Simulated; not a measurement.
# ZnGeIn2, BLYP: a self-consistent calculation at fixed positions

Program: an electronic-structure code (development build), plane waves with its own PAW datasets. The cell is a known structure type with other elements put in, then strained and with its atoms displaced. It was generated, and needn't be a real material.

## Input

Lengths are in Å, energies in eV and positions fractional. Keys for the starting density, mixing and convergence are left out.

```yaml
crystal:
  lattice:
    - [0.038975, 3.488858, 3.548737]
    - [3.564076, -0.028196, 3.615908]
    - [3.517654, 3.509607, 0.018226]
  atoms:
    - { symbol: Zn, position: [0.786699, 0.731636, 0.727836] }
    - { symbol: Ge, position: [0.509671, 0.468347, 0.459221] }
    - { symbol: In, position: [0.038278, 0.989932, 0.988347] }
    - { symbol: In, position: [0.239518, 0.226305, 0.264743] }
kpoints:
  mp_grid: { grid: [5, 4, 5], shift: [0.0, 0.0, 0.5] }
magnetization:
  spin_polarized: false
scf:
  occupations: { method: fermi_dirac }
  lower_state_search: "off"
hamiltonian:
  pseudopotentials: { kind: paw }
  xc: blyp
basis:
  ecutwfc: 420
```

## Result

- Free energy: -18860.1211 eV per cell, -4715.0303 eV per atom (its zero depends on the PAW datasets)
- Energy extrapolated to zero smearing: -18860.0875 eV per cell
- Valence electrons: 52
- k-points at the start of the run: 51
- Spin: not polarised

Electrons near each atom are the smooth valence density's integral over a sphere (radii in Å: Zn 1.40, Ge 1.40, In 1.40). The spheres may overlap, only waves up to 11 Å⁻¹ are summed, and the values aren't ionic charges.

| Atom | Electrons |
|---|---|
| Zn 1 | 11.07 |
| Ge 2 | 12.69 |
| In 3 | 11.49 |
| In 4 | 11.49 |

Long-wave Fourier components of the smooth valence density, as its integral over the cell times exp(-iG·r), in electrons:

| h k l | d, Å | Re | Im |
|---|---|---|---|
| 0 1 0 | 4.137 | -1.29 | -1.31 |
| 1 1 1 | 4.093 | -1.89 | -5.65 |
| 0 0 1 | 4.066 | -3.66 | -1.89 |
| 1 0 0 | 4.034 | 0.78 | -1.46 |
| 1 1 0 | 3.572 | 1.39 | -0.85 |
| 0 1 1 | 3.521 | 0.51 | 3.00 |
| 1 0 1 | 3.513 | 1.07 | 1.68 |
| 1 2 1 | 2.538 | 27.3 | 7.39 |
| 0 1 -1 | 2.522 | 28.8 | 0.78 |
| 1 -1 0 | 2.489 | 27.6 | -7.15 |
| 2 1 1 | 2.488 | 27.5 | 0.33 |
| 1 1 2 | 2.485 | 26.7 | 6.41 |
| 1 0 -1 | 2.478 | 27.2 | -6.31 |
| 1 2 0 | 2.171 | -3.95 | -5.04 |

This state isn't known to be the ground state.
